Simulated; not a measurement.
# Ru4Zr4, PBE: a self-consistent calculation at fixed positions

Program: an electronic-structure code (development build), plane waves with its own PAW datasets. The cell is strained, with displaced atoms. It was generated, and needn't be a real material.

## Input

Lengths are in Å, energies in eV and positions fractional. Keys for the starting density, mixing and convergence are left out.

```yaml
crystal:
  lattice:
    - [6.588728, 3.243712, -0.011487]
    - [0.064249, 6.358927, -0.070288]
    - [0.011828, -0.035144, 3.220143]
  atoms:
    - { symbol: Ru, position: [0.013254, 0.979035, 0.024206] }
    - { symbol: Ru, position: [0.982897, 0.508272, 0.00146] }
    - { symbol: Ru, position: [0.504908, 0.26945, 0.000644] }
    - { symbol: Ru, position: [0.508865, 0.747005, 0.992074] }
    - { symbol: Zr, position: [0.246716, 0.112266, 0.494654] }
    - { symbol: Zr, position: [0.26257, 0.623712, 0.505238] }
    - { symbol: Zr, position: [0.762009, 0.387893, 0.497579] }
    - { symbol: Zr, position: [0.727565, 0.896868, 0.510849] }
kpoints:
  mp_grid: { grid: [3, 3, 6], shift: [0.0, 0.5, 0.0] }
magnetization:
  spin_polarized: false
scf:
  occupations: { method: fermi_dirac }
  lower_state_search: "off"
hamiltonian:
  pseudopotentials: { kind: paw }
  xc: pbe
basis:
  ecutwfc: 420
```

## Result

- Free energy: -40254.5185 eV per cell, -5031.8148 eV per atom (its zero depends on the PAW datasets)
- Energy extrapolated to zero smearing: -40254.4691 eV per cell
- Valence electrons: 112
- k-points at the start of the run: 28
- Spin: not polarised

Electrons near each atom are the smooth valence density's integral over a sphere (radii in Å: Ru 1.40, Zr 1.40). The spheres may overlap, only waves up to 11 Å⁻¹ are summed, and the values aren't ionic charges.

| Atom | Electrons |
|---|---|
| Ru 1 | 15.30 |
| Ru 2 | 15.28 |
| Ru 3 | 15.32 |
| Ru 4 | 15.40 |
| Zr 5 | 10.24 |
| Zr 6 | 10.32 |
| Zr 7 | 10.36 |
| Zr 8 | 10.29 |

Long-wave Fourier components of the smooth valence density, as its integral over the cell times exp(-iG·r), in electrons:

| h k l | d, Å | Re | Im |
|---|---|---|---|
| 1 0 0 | 6.556 | -1.34 | 1.49 |
| 1 1 0 | 5.766 | 1.63 | -2.42 |
| 0 1 0 | 5.676 | -1.25 | 2.71 |
| 2 1 0 | 3.635 | -0.43 | -5.52 |
| 1 -1 0 | 3.568 | 0.32 | -2.88 |
| 2 0 0 | 3.278 | 15.6 | -1.39 |
| 0 0 1 | 3.220 | 15.4 | -0.85 |
| 1 2 0 | 3.178 | 15.2 | 0.52 |
| 1 0 1 | 2.898 | 0.09 | -0.94 |
| 2 2 0 | 2.883 | -1.69 | 5.55 |
| 1 0 -1 | 2.881 | 0.96 | 3.11 |
| 0 2 0 | 2.838 | 3.28 | 3.16 |
| 1 1 -1 | 2.831 | 0.96 | 2.48 |
| 0 1 -1 | 2.828 | -1.06 | 2.89 |

This state isn't known to be the ground state.
